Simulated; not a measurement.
# Ir, PBE: a self-consistent calculation at fixed positions

Program: an electronic-structure code (development build), plane waves with its own PAW datasets. The system is an isolated atom, molecule or cluster in a periodic box.

## Input

Lengths are in Å, energies in eV and positions fractional. Keys for the starting density, mixing and convergence are left out.

```yaml
crystal:
  lattice:
    - [8.687735, 0.0, 0.0]
    - [0.0, 8.811278, 0.0]
    - [0.0, 0.0, 8.726935]
  atoms:
    - { symbol: Ir, position: [0.5, 0.5, 0.5], spin: 3.0 }
kpoints:
  mp_grid: { grid: [1, 1, 1], shift: [0.0, 0.0, 0.0] }
magnetization:
  spin_polarized: true
scf:
  occupations: { method: gaussian, width: 0.0439 }
hamiltonian:
  pseudopotentials: { kind: paw }
  xc: pbe
basis:
  ecutwfc: 420
```

## Result

- Free energy: -11927.9822 eV per cell, -11927.9822 eV per atom (its zero depends on the PAW datasets)
- Energy extrapolated to zero smearing: -11927.9817 eV per cell
- Valence electrons: 17
- k-points at the start of the run: 1 (the crystal's symmetry wasn't imposed)
- Spin: collinear
- Total spin moment of the cell: about 3.0 μB

Electrons near each atom are the smooth valence density's integral over a sphere (radii in Å: Ir 1.40). The spheres may overlap, only waves up to 11 Å⁻¹ are summed, and the values aren't ionic charges. The spin moments are the program's own, from other spheres that don't overlap.

| Atom | Electrons | Spin moment, μB |
|---|---|---|
| Ir 1 | 15.25 | 3.00 |

Long-wave Fourier components of the smooth valence density, as its integral over the cell times exp(-iG·r), in electrons:

| h k l | d, Å | Re | Im |
|---|---|---|---|
| 0 1 0 | 8.811 | -15.8 | 0.00 |
| 0 0 1 | 8.727 | -15.8 | 0.00 |
| 1 0 0 | 8.688 | -15.8 | 0.00 |
| 0 1 1 | 6.200 | 14.6 | 0.00 |
| 0 1 -1 | 6.200 | 14.8 | 0.00 |
| 1 1 0 | 6.186 | 14.7 | 0.00 |
| 1 -1 0 | 6.186 | 14.8 | 0.00 |
| 1 0 1 | 6.157 | 14.6 | 0.00 |
| 1 0 -1 | 6.157 | 14.8 | 0.00 |
| 1 1 1 | 5.047 | -13.6 | 0.00 |
| 1 1 -1 | 5.047 | -13.9 | 0.00 |
| 1 -1 1 | 5.047 | -13.8 | 0.00 |
| 1 -1 -1 | 5.047 | -13.8 | 0.00 |
| 0 2 0 | 4.406 | 13.0 | 0.00 |

A later search on this cell and these settings reached a lower state, so the state above isn't the ground state.
